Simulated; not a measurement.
# Se8PbMo6, a composed functional: a self-consistent calculation at fixed positions

Program: an electronic-structure code (development build), plane waves with its own PAW datasets. The cell is a known structure type with other elements put in, then strained and with its atoms displaced. It was generated, and needn't be a real material.

## Input

Lengths are in Å, energies in eV and positions fractional. Keys for the starting density, mixing and convergence are left out.

```yaml
crystal:
  lattice:
    - [4.724519, 2.870094, 4.026392]
    - [-4.831734, 3.061081, 4.022713]
    - [0.111792, -5.703341, 3.865931]
  atoms:
    - { symbol: Se, position: [0.278045, 0.265253, 0.242569] }
    - { symbol: Se, position: [0.758777, 0.784929, 0.773573] }
    - { symbol: Se, position: [0.354879, 0.107613, 0.733586] }
    - { symbol: Se, position: [0.688312, 0.370177, 0.12008] }
    - { symbol: Se, position: [0.114164, 0.734949, 0.388189] }
    - { symbol: Se, position: [0.651725, 0.867946, 0.275827] }
    - { symbol: Se, position: [0.25465, 0.637432, 0.906787] }
    - { symbol: Se, position: [0.878514, 0.244427, 0.623617] }
    - { symbol: Pb, position: [0.980138, 0.000884, 0.009844] }
    - { symbol: Mo, position: [0.235334, 0.435648, 0.546068] }
    - { symbol: Mo, position: [0.56234, 0.253927, 0.410677] }
    - { symbol: Mo, position: [0.382452, 0.55875, 0.217769] }
    - { symbol: Mo, position: [0.73231, 0.535373, 0.440995] }
    - { symbol: Mo, position: [0.429454, 0.77195, 0.588225] }
    - { symbol: Mo, position: [0.566255, 0.463949, 0.786253] }
kpoints:
  mp_grid: { grid: [3, 3, 3], shift: [0.5, 0.5, 0.0] }
magnetization:
  spin_polarized: false
scf:
  occupations: { method: fermi_dirac }
  lower_state_search: "off"
hamiltonian:
  pseudopotentials: { kind: paw }
  xc: { exchange: { rpbe: 0.58, slater: 0.42 }, correlation: lda }
basis:
  ecutwfc: 420
```

## Result

- Free energy: -85153.6028 eV per cell, -5676.9069 eV per atom (its zero depends on the PAW datasets)
- Energy extrapolated to zero smearing: -85153.4899 eV per cell
- Valence electrons: 226
- k-points at the start of the run: 14
- Spin: not polarised

Electrons near each atom are the smooth valence density's integral over a sphere (radii in Å: Se 1.40, Pb 1.40, Mo 1.40). The spheres may overlap, only waves up to 11 Å⁻¹ are summed, and the values aren't ionic charges.

| Atom | Electrons |
|---|---|
| Se 1 | 15.79 |
| Se 2 | 15.13 |
| Se 3 | 15.06 |
| Se 4 | 15.49 |
| Se 5 | 15.25 |
| Se 6 | 15.04 |
| Se 7 | 15.28 |
| Se 8 | 15.10 |
| Pb 9 | 11.88 |
| Mo 10 | 12.87 |
| Mo 11 | 13.26 |
| Mo 12 | 13.21 |
| Mo 13 | 12.99 |
| Mo 14 | 12.76 |
| Mo 15 | 12.73 |

Long-wave Fourier components of the smooth valence density, as the integral over the cell of the density times exp(-iG·r), in electrons:

| h k l | d, Å | Re | Im |
|---|---|---|---|
| 0 1 0 | 6.977 | -30.8 | 1.17 |
| 0 0 1 | 6.882 | -26.8 | -2.99 |
| 1 0 0 | 6.832 | -34.8 | -2.44 |
| 0 1 -1 | 5.028 | 15.0 | -5.87 |
| 1 1 0 | 4.995 | 21.0 | 12.6 |
| 1 0 -1 | 4.857 | 8.19 | -4.38 |
| 1 0 1 | 4.840 | 5.81 | 4.91 |
| 0 1 1 | 4.780 | 3.25 | 12.7 |
| 1 -1 0 | 4.775 | 16.6 | 2.03 |
| 1 1 -1 | 4.119 | -0.65 | 7.60 |
| 1 -1 1 | 3.984 | 12.8 | -2.42 |
| 1 1 1 | 3.970 | 37.0 | 2.51 |
| 1 -1 -1 | 3.866 | 20.2 | 2.97 |
| 0 2 0 | 3.488 | -27.1 | 7.94 |

This state isn't known to be the ground state.
